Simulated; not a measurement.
# Ni2P4, BLYP: a self-consistent calculation at fixed positions

Program: an electronic-structure code (development build), plane waves with its own PAW datasets. The cell is a known structure type with other elements put in, at an estimated volume. It was generated, and needn't be a real material.

## Input

Lengths are in Å, energies in eV and positions fractional. Keys for the starting density, mixing and convergence are left out.

```yaml
crystal:
  lattice:
    - [5.005147, 0.0, 0.0]
    - [0.0, 5.725189, 0.0]
    - [0.0, 0.0, 2.786475]
  atoms:
    - { symbol: Ni, position: [0.0, 0.0, 0.0] }
    - { symbol: Ni, position: [0.5, 0.5, 0.5] }
    - { symbol: P, position: [0.1701, 0.3671, 0.0] }
    - { symbol: P, position: [0.8299, 0.6329, 0.0] }
    - { symbol: P, position: [0.6701, 0.1329, 0.5] }
    - { symbol: P, position: [0.3299, 0.8671, 0.5] }
kpoints:
  mp_grid: { grid: [4, 3, 6], shift: [0.0, 0.0, 0.5] }
magnetization:
  spin_polarized: false
scf:
  occupations: { method: fermi_dirac, width: 0.0392 }
  lower_state_search: "off"
hamiltonian:
  pseudopotentials: { kind: paw }
  xc: blyp
basis:
  ecutwfc: 420
```

## Result

- Free energy: -14735.7672 eV per cell, -2455.9612 eV per atom (its zero depends on the PAW datasets)
- Energy extrapolated to zero smearing: -14735.7564 eV per cell
- Valence electrons: 56
- k-points at the start of the run: 18
- Spin: not polarised

Electrons near each atom are the smooth valence density's integral over a sphere (radii in Å: Ni 1.38, P 1.39). The spheres may overlap, only waves up to 11 Å⁻¹ are summed, and the values aren't ionic charges.

| Atom | Electrons |
|---|---|
| Ni 1 | 18.32 |
| Ni 2 | 18.32 |
| P 3 | 4.78 |
| P 4 | 4.78 |
| P 5 | 4.78 |
| P 6 | 4.78 |

Long-wave Fourier components of the smooth valence density, as the integral over the cell of the density times exp(-iG·r), in electrons:

| h k l | d, Å | Re | Im |
|---|---|---|---|
| 1 1 0 | 3.768 | 26.6 | 0.00 |
| 1 -1 0 | 3.768 | 26.6 | 0.00 |
| 0 2 0 | 2.863 | 26.0 | 0.00 |
| 0 1 1 | 2.506 | 21.7 | 0.00 |
| 0 1 -1 | 2.506 | 21.7 | 0.00 |
| 2 0 0 | 2.503 | 22.3 | 0.00 |
| 1 2 0 | 2.485 | 3.66 | 0.00 |
| 1 -2 0 | 2.485 | -3.66 | 0.00 |
| 1 0 1 | 2.435 | 26.2 | 0.00 |
| 1 0 -1 | 2.435 | 26.2 | 0.00 |
| 2 1 0 | 2.293 | -2.00 | 0.00 |
| 2 -1 0 | 2.293 | 2.00 | 0.00 |
| 1 1 1 | 2.240 | -1.84 | 0.00 |
| 1 1 -1 | 2.240 | -1.84 | 0.00 |

This state isn't known to be the ground state. Spin polarisation was switched off, and a magnetic state may lie much lower.
